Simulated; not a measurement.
# O7Be4Te, r2SCAN: a self-consistent calculation at fixed positions

Program: an electronic-structure code (development build), plane waves with its own PAW datasets. The cell is disordered. It was generated, and needn't be a real material.

## Input

Lengths are in Å, energies in eV and positions fractional. Keys for the starting density, mixing and convergence are left out.

```yaml
crystal:
  lattice:
    - [4.811555, 0.196719, -0.317985]
    - [0.392461, 4.922415, -0.742194]
    - [0.207805, 0.064415, 4.808771]
  atoms:
    - { symbol: O, position: [0.112077, 0.520065, 0.236603] }
    - { symbol: O, position: [0.838379, 0.282395, 0.273638] }
    - { symbol: O, position: [0.14869, 0.165897, 0.47828] }
    - { symbol: O, position: [0.4849, 0.166768, 0.812985] }
    - { symbol: O, position: [0.64461, 0.492351, 0.567855] }
    - { symbol: O, position: [0.440259, 0.279816, 0.205956] }
    - { symbol: O, position: [0.252302, 0.91354, 0.066728] }
    - { symbol: Be, position: [0.054888, 0.559915, 0.653077] }
    - { symbol: Be, position: [0.071293, 0.244306, 0.915689] }
    - { symbol: Be, position: [0.842299, 0.969778, 0.635159] }
    - { symbol: Be, position: [0.34927, 0.786328, 0.451464] }
    - { symbol: Te, position: [0.740667, 0.832152, 0.116805] }
kpoints:
  mp_grid: { grid: [4, 4, 4], shift: [0.5, 0.5, 0.5] }
magnetization:
  spin_polarized: false
scf:
  occupations: { method: fermi_dirac }
  lower_state_search: "off"
hamiltonian:
  pseudopotentials: { kind: paw }
  xc: r2scan
basis:
  ecutwfc: 500
```

## Result

- Free energy: -11322.7643 eV per cell, -943.5637 eV per atom (its zero depends on the PAW datasets)
- Energy extrapolated to zero smearing: -11322.6731 eV per cell
- Valence electrons: 66
- k-points at the start of the run: 32
- Spin: not polarised

Electrons near each atom are the smooth valence density's integral over a sphere (radii in Å: O 0.95, Be 1.31, Te 1.40). The spheres may overlap, only waves up to 11 Å⁻¹ are summed, and the values aren't ionic charges.

| Atom | Electrons |
|---|---|
| O 1 | 5.58 |
| O 2 | 5.44 |
| O 3 | 5.50 |
| O 4 | 5.45 |
| O 5 | 5.44 |
| O 6 | 5.35 |
| O 7 | 5.54 |
| Be 8 | 1.81 |
| Be 9 | 1.94 |
| Be 10 | 1.84 |
| Be 11 | 1.77 |
| Te 12 | 13.96 |

Long-wave Fourier components of the smooth valence density, as the integral over the cell of the density times exp(-iG·r), in electrons:

| h k l | d, Å | Re | Im |
|---|---|---|---|
| 0 1 0 | 4.910 | 3.84 | -4.82 |
| 1 0 0 | 4.786 | -2.37 | 4.80 |
| 0 0 1 | 4.772 | 5.69 | -17.6 |
| 0 1 -1 | 3.669 | 7.62 | 8.73 |
| 1 1 0 | 3.667 | -9.40 | 1.38 |
| 1 0 -1 | 3.388 | -5.64 | 8.29 |
| 1 0 1 | 3.370 | -1.26 | -4.15 |
| 1 -1 0 | 3.229 | 5.20 | -4.95 |
| 0 1 1 | 3.219 | 11.3 | 10.7 |
| 1 1 -1 | 3.061 | -9.94 | 5.27 |
| 1 -1 1 | 2.782 | 4.55 | 0.74 |
| 1 1 1 | 2.775 | -4.04 | 12.6 |
| 1 -1 -1 | 2.578 | -8.87 | 0.16 |
| 0 2 0 | 2.455 | -5.46 | 5.69 |

This state isn't known to be the ground state.
